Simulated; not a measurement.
# Fe2O2Cl2, r2SCAN50: a self-consistent calculation at fixed positions

Program: an electronic-structure code (development build), plane waves with its own PAW datasets. The cell is strained, with displaced atoms. It was generated, and needn't be a real material.

## Input

Lengths are in Å, energies in eV and positions fractional. Keys for the starting density, mixing and convergence are left out.

```yaml
crystal:
  lattice:
    - [3.792695, 0.002965, -0.001121]
    - [0.006286, 8.08477, 0.014041]
    - [-0.000986, 0.005828, 3.350955]
  atoms:
    - { symbol: Fe, position: [0.969415, 0.096123, 0.498629], spin: 4.0 }
    - { symbol: Fe, position: [0.498966, 0.909618, 0.002107], spin: 4.0 }
    - { symbol: O, position: [0.998044, 0.900917, 0.023337], spin: 0.0 }
    - { symbol: O, position: [0.49871, 0.071968, 0.481508], spin: 0.0 }
    - { symbol: Cl, position: [0.987692, 0.303548, 0.04087], spin: 0.0 }
    - { symbol: Cl, position: [0.466762, 0.697703, 0.51698], spin: 0.0 }
kpoints:
  mp_grid: { grid: [5, 3, 5], shift: [0, 0, 0] }
magnetization:
  spin_polarized: true
scf:
  occupations: { method: fermi_dirac }
hamiltonian:
  pseudopotentials: { kind: paw }
  xc: r2scan50
basis:
  ecutwfc: 500
```

## Result

- Free energy: -12271.1649 eV per cell, -2045.1941 eV per atom (its zero depends on the PAW datasets)
- Energy extrapolated to zero smearing: -12271.1649 eV per cell
- Valence electrons: 58
- k-points at the start of the run: 38
- Spin: collinear
- Total spin moment of the cell: about 10.0 μB

Electrons near each atom are the smooth valence density's integral over a sphere (radii in Å: Fe 1.40, O 0.95, Cl 1.28). The spheres may overlap, only waves up to 11 Å⁻¹ are summed, and the values aren't ionic charges. The spin moments are the program's own, from other spheres that don't overlap.

| Atom | Electrons | Spin moment, μB |
|---|---|---|
| Fe 1 | 15.58 | 4.00 |
| Fe 2 | 15.64 | 4.11 |
| O 3 | 5.79 | 0.40 |
| O 4 | 5.88 | 0.33 |
| Cl 5 | 6.29 | 0.17 |
| Cl 6 | 6.30 | 0.18 |

Long-wave Fourier components of the smooth valence density, as its integral over the cell times exp(-iG·r), in electrons:

| h k l | d, Å | Re | Im |
|---|---|---|---|
| 0 1 0 | 8.085 | 30.5 | 0.50 |
| 0 2 0 | 4.042 | 6.98 | 0.52 |
| 1 0 0 | 3.793 | -0.17 | 1.73 |
| 1 1 0 | 3.436 | 1.51 | -13.7 |
| 1 -1 0 | 3.432 | -3.26 | 17.6 |
| 0 0 1 | 3.351 | -0.16 | -2.15 |
| 0 1 1 | 3.099 | -1.29 | 9.12 |
| 0 1 -1 | 3.092 | 0.94 | 11.3 |
| 1 2 0 | 2.768 | -0.69 | -7.20 |
| 1 -2 0 | 2.764 | -3.45 | 9.26 |
| 0 3 0 | 2.695 | 0.70 | 0.11 |
| 0 2 1 | 2.584 | 0.37 | 28.6 |
| 0 2 -1 | 2.575 | -1.25 | 29.0 |
| 1 0 -1 | 2.512 | -6.89 | -0.15 |

This state isn't known to be the ground state. A hybrid can settle in a wrong state on a partly filled d or f shell, so these values are doubtful.
